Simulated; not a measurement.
# Ag2Zn2As2Se6, r2SCAN: a self-consistent calculation at fixed positions

Program: an electronic-structure code (development build), plane waves with its own PAW datasets. The cell is a known structure type with other elements put in, then strained and with its atoms displaced. It was generated, and needn't be a real material.

## Input

Lengths are in Å, energies in eV and positions fractional. Keys for the starting density, mixing and convergence are left out.

```yaml
crystal:
  lattice:
    - [-7.87618, -0.090823, -0.077522]
    - [-1.474599, -5.721857, 2.945688]
    - [-1.342041, 5.680678, 2.930664]
  atoms:
    - { symbol: Ag, position: [0.75937, 0.964492, 0.012979] }
    - { symbol: Ag, position: [0.256426, 0.011996, 0.982421] }
    - { symbol: Zn, position: [0.237778, 0.682782, 0.325027] }
    - { symbol: Zn, position: [0.750233, 0.334442, 0.685426] }
    - { symbol: As, position: [0.680686, 0.684709, 0.402095] }
    - { symbol: As, position: [0.201573, 0.376161, 0.675958] }
    - { symbol: Se, position: [0.573154, 0.444515, 0.467951] }
    - { symbol: Se, position: [0.080025, 0.423907, 0.417526] }
    - { symbol: Se, position: [0.001367, 0.178444, 0.757436] }
    - { symbol: Se, position: [0.508592, 0.720599, 0.159592] }
    - { symbol: Se, position: [0.567293, 0.01293, 0.773057] }
    - { symbol: Se, position: [0.075935, 0.722181, 0.024429] }
kpoints:
  mp_grid: { grid: [3, 4, 4], shift: [0.0, 0.0, 0.0] }
magnetization:
  spin_polarized: false
scf:
  occupations: { method: fermi_dirac }
  lower_state_search: "off"
hamiltonian:
  pseudopotentials: { kind: paw }
  xc: r2scan
basis:
  ecutwfc: 500
```

## Result

- Free energy: -64457.6252 eV per cell, -5371.4688 eV per atom (its zero depends on the PAW datasets)
- Energy extrapolated to zero smearing: -64457.6251 eV per cell
- Valence electrons: 188
- k-points at the start of the run: 26
- Spin: not polarised

Electrons near each atom are the smooth valence density's integral over a sphere (radii in Å: Ag 1.40, Zn 1.40, As 1.40, Se 1.40). The spheres may overlap, only waves up to 11 Å⁻¹ are summed, and the values aren't ionic charges.

| Atom | Electrons |
|---|---|
| Ag 1 | 18.04 |
| Ag 2 | 18.08 |
| Zn 3 | 11.16 |
| Zn 4 | 11.26 |
| As 5 | 14.75 |
| As 6 | 14.66 |
| Se 7 | 15.33 |
| Se 8 | 15.25 |
| Se 9 | 15.14 |
| Se 10 | 15.20 |
| Se 11 | 15.49 |
| Se 12 | 15.47 |

Long-wave Fourier components of the smooth valence density, as its integral over the cell times exp(-iG·r), in electrons:

| h k l | d, Å | Re | Im |
|---|---|---|---|
| 1 0 0 | 7.135 | -1.12 | -1.24 |
| 0 1 -1 | 5.700 | 11.7 | 1.15 |
| 1 1 0 | 5.318 | -6.80 | -11.6 |
| 0 1 0 | 5.249 | -1.87 | 8.19 |
| 0 0 1 | 5.236 | 5.78 | 8.90 |
| 1 0 1 | 5.234 | 1.87 | 4.61 |
| 1 1 -1 | 4.497 | 4.08 | 20.3 |
| 1 -1 1 | 4.411 | -12.8 | -15.5 |
| 2 1 0 | 3.683 | -6.55 | 21.5 |
| 1 0 -1 | 3.634 | 12.3 | -19.0 |
| 2 0 1 | 3.631 | -9.06 | 19.1 |
| 1 -1 0 | 3.615 | -4.83 | 26.2 |
| 2 0 0 | 3.567 | -9.66 | -53.1 |
| 1 1 1 | 3.258 | -0.32 | 2.42 |

This state isn't known to be the ground state.
